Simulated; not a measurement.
# V2Cl2O2, r2SCAN +U: a self-consistent calculation at fixed positions

Program: an electronic-structure code (development build), plane waves with its own PAW datasets. The cell is strained, with displaced atoms. It was generated, and needn't be a real material.

## Input

Lengths are in Å, energies in eV and positions fractional. Keys for the starting density, mixing and convergence are left out.

```yaml
crystal:
  lattice:
    - [3.925024, -0.002808, -0.014897]
    - [-0.002452, 3.264329, 0.02356]
    - [-0.031173, 0.056473, 7.700814]
  atoms:
    - { symbol: V, position: [0.986668, 0.507591, 0.112305], spin: 2.0 }
    - { symbol: V, position: [0.50691, 0.007734, 0.887018], spin: 2.0 }
    - { symbol: Cl, position: [0.995871, 0.993045, 0.329524] }
    - { symbol: Cl, position: [0.506505, 0.49722, 0.674369] }
    - { symbol: O, position: [0.002196, 0.007294, 0.95713] }
    - { symbol: O, position: [0.492502, 0.497461, 0.043167] }
kpoints:
  mp_grid: { grid: [5, 6, 3], shift: [0.0, 0.5, 0.0] }
magnetization:
  spin_polarized: true
scf:
  occupations: { method: gaussian, width: 0.0122 }
hamiltonian:
  pseudopotentials: { kind: paw }
  xc: r2scan
  hubbard:
    projectors: all-electron-ortho-atomic
    sites: [{ species: V, l: d, u_eff: 6.3 }]
    double_counting: amf
basis:
  ecutwfc: 500
```

## Result

- Free energy: -9152.0080 eV per cell, -1525.3347 eV per atom (its zero depends on the PAW datasets)
- Energy extrapolated to zero smearing: -9152.0080 eV per cell
- Valence electrons: 52
- k-points at the start of the run: 45
- Spin: collinear
- Total spin moment of the cell: about 0.0 μB

Electrons near each atom are the smooth valence density's integral over a sphere (radii in Å: V 1.40, Cl 1.28, O 0.95). The spheres may overlap, only waves up to 11 Å⁻¹ are summed, and the values aren't ionic charges. The spin moments are the program's own, from other spheres that don't overlap.

| Atom | Electrons | Spin moment, μB |
|---|---|---|
| V 1 | 12.51 | 0.01 |
| V 2 | 12.54 | -0.01 |
| Cl 3 | 6.33 | -0.02 |
| Cl 4 | 6.35 | 0.02 |
| O 5 | 5.82 | -0.05 |
| O 6 | 5.82 | 0.05 |

Long-wave Fourier components of the smooth valence density, as its integral over the cell times exp(-iG·r), in electrons:

| h k l | d, Å | Re | Im |
|---|---|---|---|
| 0 0 1 | 7.700 | 23.2 | 0.10 |
| 1 0 0 | 3.925 | -0.02 | 1.23 |
| 0 0 2 | 3.850 | 6.48 | 0.14 |
| 1 0 -1 | 3.508 | -0.22 | 17.1 |
| 1 0 1 | 3.486 | 0.05 | -16.1 |
| 0 1 0 | 3.264 | -0.01 | -0.21 |
| 0 1 1 | 3.021 | 0.65 | 6.37 |
| 0 1 -1 | 2.990 | -0.84 | -7.01 |
| 1 0 -2 | 2.759 | -0.07 | 5.74 |
| 1 0 2 | 2.738 | 0.46 | -6.13 |
| 0 0 3 | 2.567 | 3.24 | -0.27 |
| 1 -1 0 | 2.511 | -1.15 | -0.94 |
| 1 1 0 | 2.508 | -1.20 | 0.55 |
| 0 1 2 | 2.508 | 0.65 | 22.1 |

This state isn't known to be the ground state.
